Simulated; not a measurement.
# InKP2O8, LDA: a self-consistent calculation at fixed positions

Program: an electronic-structure code (development build), plane waves with its own PAW datasets. The cell is a known structure type with other elements put in, then strained and with its atoms displaced. It was generated, and needn't be a real material.

## Input

Lengths are in Å, energies in eV and positions fractional. Keys for the starting density, mixing and convergence are left out.

```yaml
crystal:
  lattice:
    - [4.350629, 2.56031, -0.056934]
    - [4.284615, -2.456691, -0.000818]
    - [0.777782, 0.093637, -7.704861]
  atoms:
    - { symbol: In, position: [0.98466, 0.011173, 0.003508] }
    - { symbol: K, position: [0.007929, 0.021881, 0.488642] }
    - { symbol: P, position: [0.380045, 0.360477, 0.802949] }
    - { symbol: P, position: [0.66265, 0.631498, 0.180265] }
    - { symbol: O, position: [0.224636, 0.217788, 0.936214] }
    - { symbol: O, position: [0.757846, 0.79293, 0.04207] }
    - { symbol: O, position: [0.313604, 0.30489, 0.625951] }
    - { symbol: O, position: [0.674461, 0.672247, 0.396907] }
    - { symbol: O, position: [0.709444, 0.240733, 0.831884] }
    - { symbol: O, position: [0.754257, 0.275794, 0.179428] }
    - { symbol: O, position: [0.266024, 0.759581, 0.181689] }
    - { symbol: O, position: [0.261354, 0.712575, 0.821254] }
kpoints:
  mp_grid: { grid: [4, 4, 3], shift: [0.0, 0.0, 0.0] }
magnetization:
  spin_polarized: false
scf:
  occupations: { method: fermi_dirac, width: 0.0352 }
  lower_state_search: "off"
hamiltonian:
  pseudopotentials: { kind: paw }
  xc: lda
basis:
  ecutwfc: 420
```

## Result

- Free energy: -12844.8182 eV per cell, -1070.4015 eV per atom (its zero depends on the PAW datasets)
- Energy extrapolated to zero smearing: -12844.7962 eV per cell
- Valence electrons: 80
- k-points at the start of the run: 26
- Spin: not polarised

Electrons near each atom are the smooth valence density's integral over a sphere (radii in Å: In 1.40, K 1.40, P 1.39, O 0.95). The spheres may overlap, only waves up to 11 Å⁻¹ are summed, and the values aren't ionic charges.

| Atom | Electrons |
|---|---|
| In 1 | 13.06 |
| K 2 | 7.82 |
| P 3 | 9.90 |
| P 4 | 8.26 |
| O 5 | 5.88 |
| O 6 | 6.00 |
| O 7 | 5.73 |
| O 8 | 5.52 |
| O 9 | 5.98 |
| O 10 | 5.90 |
| O 11 | 5.66 |
| O 12 | 5.85 |

Long-wave Fourier components of the smooth valence density, as its integral over the cell times exp(-iG·r), in electrons:

| h k l | d, Å | Re | Im |
|---|---|---|---|
| 0 0 1 | 7.698 | 19.1 | 0.52 |
| 1 0 0 | 4.374 | 7.16 | 0.74 |
| 1 1 0 | 4.292 | 18.7 | -1.16 |
| 0 1 0 | 4.288 | 9.13 | -2.17 |
| 1 1 1 | 3.931 | -4.62 | 0.30 |
| 1 0 1 | 3.929 | 18.0 | -0.26 |
| 0 0 2 | 3.849 | 8.58 | 1.62 |
| 0 1 1 | 3.802 | 18.8 | -0.84 |
| 0 1 -1 | 3.692 | -5.75 | 0.57 |
| 1 0 -1 | 3.688 | -7.54 | 3.62 |
| 1 1 -1 | 3.589 | 18.1 | 4.24 |
| 1 1 2 | 3.031 | -1.64 | -1.08 |
| 1 0 2 | 3.001 | 14.1 | 2.50 |
| 0 1 2 | 2.915 | 14.7 | 0.11 |

This state isn't known to be the ground state.
